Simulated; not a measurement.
# Ce4Pb2Zn9Pd, PBE: a self-consistent calculation at fixed positions

Program: an electronic-structure code (development build), plane waves with its own PAW datasets. The cell is a crystal's, with a point defect. It was generated, and needn't be a real material.

## Input

Lengths are in Å, energies in eV and positions fractional. Keys for the starting density, mixing and convergence are left out.

```yaml
crystal:
  lattice:
    - [4.364503, 0.012519, 0.009818]
    - [2.159024, -8.608517, -0.112297]
    - [-0.019921, -0.12817, -9.015729]
  atoms:
    - { symbol: Ce, position: [0.776647, 0.418488, 0.74058] }
    - { symbol: Ce, position: [0.223721, 0.601836, 0.248008] }
    - { symbol: Ce, position: [0.989111, 0.996611, 0.988357] }
    - { symbol: Ce, position: [0.014203, 0.016523, 0.505059] }
    - { symbol: Pb, position: [0.471667, 0.122776, 0.759216] }
    - { symbol: Pb, position: [0.572618, 0.883435, 0.252067] }
    - { symbol: Zn, position: [0.188784, 0.625292, 0.888773] }
    - { symbol: Zn, position: [0.842429, 0.37717, 0.415751] }
    - { symbol: Zn, position: [0.86226, 0.368512, 0.105828] }
    - { symbol: Zn, position: [0.20572, 0.631402, 0.60632] }
    - { symbol: Zn, position: [0.325632, 0.314176, 0.979804] }
    - { symbol: Zn, position: [0.650971, 0.673269, 0.471395] }
    - { symbol: Pd, position: [0.62663, 0.662387, 0.012844] }
    - { symbol: Zn, position: [0.337768, 0.331267, 0.498971] }
    - { symbol: Zn, position: [0.593288, 0.787281, 0.759006] }
    - { symbol: Zn, position: [0.40301, 0.203171, 0.245102] }
kpoints:
  mp_grid: { grid: [4, 2, 2], shift: [0.0, 0.5, 0.0] }
magnetization:
  spin_polarized: false
scf:
  occupations: { method: fermi_dirac }
  lower_state_search: "off"
hamiltonian:
  pseudopotentials: { kind: paw }
  xc: pbe
basis:
  ecutwfc: 420
```

## Result

- Free energy: -86963.8033 eV per cell, -5435.2377 eV per atom (its zero depends on the PAW datasets)
- Energy extrapolated to zero smearing: -86963.3101 eV per cell
- Valence electrons: 202
- k-points at the start of the run: 8
- Spin: not polarised

Electrons near each atom are the smooth valence density's integral over a sphere (radii in Å: Ce 1.40, Pb 1.40, Zn 1.40, Pd 1.40). The spheres may overlap, only waves up to 11 Å⁻¹ are summed, and the values aren't ionic charges.

| Atom | Electrons |
|---|---|
| Ce 1 | 9.39 |
| Ce 2 | 9.36 |
| Ce 3 | 9.26 |
| Ce 4 | 9.26 |
| Pb 5 | 12.29 |
| Pb 6 | 12.25 |
| Zn 7 | 11.52 |
| Zn 8 | 11.52 |
| Zn 9 | 11.36 |
| Zn 10 | 11.41 |
| Zn 11 | 11.45 |
| Zn 12 | 11.47 |
| Pd 13 | 17.48 |
| Zn 14 | 11.52 |
| Zn 15 | 11.21 |
| Zn 16 | 11.22 |

Long-wave Fourier components of the smooth valence density, as its integral over the cell times exp(-iG·r), in electrons:

| h k l | d, Å | Re | Im |
|---|---|---|---|
| 0 0 1 | 9.013 | 5.65 | 0.63 |
| 0 1 0 | 8.612 | -27.9 | 4.35 |
| 0 1 1 | 6.315 | -9.66 | 4.31 |
| 0 1 -1 | 6.142 | 8.79 | 5.46 |
| 0 0 2 | 4.506 | 14.4 | 4.52 |
| 0 2 0 | 4.306 | -21.3 | -8.47 |
| 1 0 0 | 4.236 | -25.8 | 0.55 |
| 1 1 0 | 4.225 | -20.0 | -7.41 |
| 0 1 2 | 4.039 | -23.0 | 0.41 |
| 0 1 -2 | 3.948 | -21.0 | -1.63 |
| 0 2 1 | 3.928 | 13.6 | -4.37 |
| 1 0 -1 | 3.850 | -9.00 | 3.20 |
| 0 2 -1 | 3.844 | -20.4 | -7.17 |
| 1 1 1 | 3.830 | -11.5 | 3.19 |

This state isn't known to be the ground state.
